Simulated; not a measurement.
# SbCa3, PBE0: a self-consistent calculation at fixed positions

Program: an electronic-structure code (development build), plane waves with its own PAW datasets. The cell is a known structure type with other elements put in, then strained and with its atoms displaced. It was generated, and needn't be a real material.

## Input

Lengths are in Å, energies in eV and positions fractional. Keys for the starting density, mixing and convergence are left out.

```yaml
crystal:
  lattice:
    - [3.174718, 0.063341, 0.011546]
    - [0.101666, 5.342443, -0.050119]
    - [0.020014, -0.054126, 5.559829]
  atoms:
    - { symbol: Sb, position: [0.023373, 0.995233, 0.947038] }
    - { symbol: Ca, position: [0.480111, 0.004522, 0.504564] }
    - { symbol: Ca, position: [0.081403, 0.521755, 0.666303] }
    - { symbol: Ca, position: [0.45096, 0.496111, 0.174744] }
kpoints:
  mp_grid: { grid: [4, 2, 2], shift: [0, 0, 0] }
magnetization:
  spin_polarized: false
scf:
  occupations: { method: cold, width: 0.0289 }
hamiltonian:
  pseudopotentials: { kind: paw }
  xc: pbe0
basis:
  ecutwfc: 420
```

## Result

The hybrid ran on the mesh above. Its free energy and density were then corrected to a 6×4×3 mesh, by adding the change that a PBE run showed between the two meshes.

- Free energy: -11940.2103 eV per cell, -2985.0526 eV per atom (its zero depends on the PAW datasets)
- Valence electrons: 45
- k-points at the start of the run: 12
- Spin: not polarised

Electrons near each atom are the smooth valence density's integral over a sphere (radii in Å: Sb 1.40, Ca 1.40). The spheres may overlap, only waves up to 11 Å⁻¹ are summed, and the values aren't ionic charges.

| Atom | Electrons |
|---|---|
| Sb 1 | 13.29 |
| Ca 2 | 8.69 |
| Ca 3 | 8.72 |
| Ca 4 | 8.62 |

Long-wave Fourier components of the smooth valence density, as its integral over the cell times exp(-iG·r), in electrons:

| h k l | d, Å | Re | Im |
|---|---|---|---|
| 0 0 1 | 5.559 | 3.34 | 4.14 |
| 0 1 0 | 5.339 | 4.52 | 1.05 |
| 0 1 -1 | 3.888 | 4.81 | -4.04 |
| 0 1 1 | 3.814 | 2.67 | 3.90 |
| 1 0 0 | 3.173 | 3.07 | -6.61 |
| 0 0 2 | 2.780 | 6.14 | -3.90 |
| 1 1 0 | 2.776 | 3.91 | 3.30 |
| 1 0 1 | 2.765 | 9.65 | 10.8 |
| 1 0 -1 | 2.746 | 7.11 | -10.8 |
| 1 -1 0 | 2.682 | 3.12 | 0.98 |
| 0 2 0 | 2.669 | 22.8 | -0.91 |
| 1 1 -1 | 2.486 | 16.4 | 3.86 |
| 0 1 -2 | 2.485 | 15.2 | -12.3 |
| 1 1 1 | 2.480 | 14.7 | -5.90 |

This state isn't known to be the ground state.
